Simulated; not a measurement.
# Te4Pt4Ir, r2SCAN: a self-consistent calculation at fixed positions

Program: an electronic-structure code (development build), plane waves with its own PAW datasets. The cell is a crystal's, with a point defect. It was generated, and needn't be a real material.

## Input

Lengths are in Å, energies in eV and positions fractional. Keys for the starting density, mixing and convergence are left out.

```yaml
crystal:
  lattice:
    - [3.663385, 6.345232, 0.038582]
    - [3.607052, -2.082542, -0.013694]
    - [-1.217124, -2.159003, -6.932259]
  atoms:
    - { symbol: Te, position: [0.155572, 0.742412, 0.708033] }
    - { symbol: Te, position: [0.673399, 0.249398, 0.692966] }
    - { symbol: Te, position: [0.338008, 0.78109, 0.307521] }
    - { symbol: Te, position: [0.847644, 0.255915, 0.270302] }
    - { symbol: Pt, position: [0.346129, 0.252969, 0.87285] }
    - { symbol: Pt, position: [0.829016, 0.809979, 0.889227] }
    - { symbol: Pt, position: [0.130813, 0.200021, 0.126831] }
    - { symbol: Pt, position: [0.584704, 0.749731, 0.104033] }
    - { symbol: Ir, position: [0.008218, 0.797704, 0.222702] }
kpoints:
  mp_grid: { grid: [3, 4, 3], shift: [0.5, 0.0, 0.5] }
magnetization:
  spin_polarized: false
scf:
  occupations: { method: fermi_dirac, width: 0.0755 }
  lower_state_search: "off"
hamiltonian:
  pseudopotentials: { kind: paw }
  xc: r2scan
basis:
  ecutwfc: 500
```

## Result

- Free energy: -90069.6583 eV per cell, -10007.7398 eV per atom (its zero depends on the PAW datasets)
- Energy extrapolated to zero smearing: -90069.6030 eV per cell
- Valence electrons: 153
- k-points at the start of the run: 19
- Spin: not polarised

Electrons near each atom are the smooth valence density's integral over a sphere (radii in Å: Te 1.40, Pt 1.40, Ir 1.40). The spheres may overlap, only waves up to 11 Å⁻¹ are summed, and the values aren't ionic charges.

| Atom | Electrons |
|---|---|
| Te 1 | 14.05 |
| Te 2 | 14.14 |
| Te 3 | 14.50 |
| Te 4 | 14.41 |
| Pt 5 | 16.95 |
| Pt 6 | 17.28 |
| Pt 7 | 17.68 |
| Pt 8 | 16.92 |
| Ir 9 | 17.23 |

Long-wave Fourier components of the smooth valence density, as its integral over the cell times exp(-iG·r), in electrons:

| h k l | d, Å | Re | Im |
|---|---|---|---|
| 0 0 1 | 6.919 | 35.1 | -14.7 |
| 1 0 0 | 6.886 | 12.8 | -3.19 |
| 1 0 -1 | 6.015 | 4.39 | 16.2 |
| 1 0 1 | 4.214 | -3.09 | -12.2 |
| 0 1 0 | 4.165 | 14.1 | 11.6 |
| 1 0 -2 | 3.628 | -17.8 | 8.74 |
| 2 0 -1 | 3.614 | -1.70 | 23.2 |
| 0 1 1 | 3.579 | 16.6 | -3.00 |
| 1 1 0 | 3.568 | 7.74 | 3.63 |
| 1 -1 0 | 3.560 | 5.88 | -4.46 |
| 0 1 -1 | 3.557 | -4.31 | 7.68 |
| 0 0 2 | 3.459 | -40.8 | -6.12 |
| 2 0 0 | 3.443 | -12.8 | -1.54 |
| 1 -1 -1 | 3.431 | 15.8 | 4.13 |

This state isn't known to be the ground state.
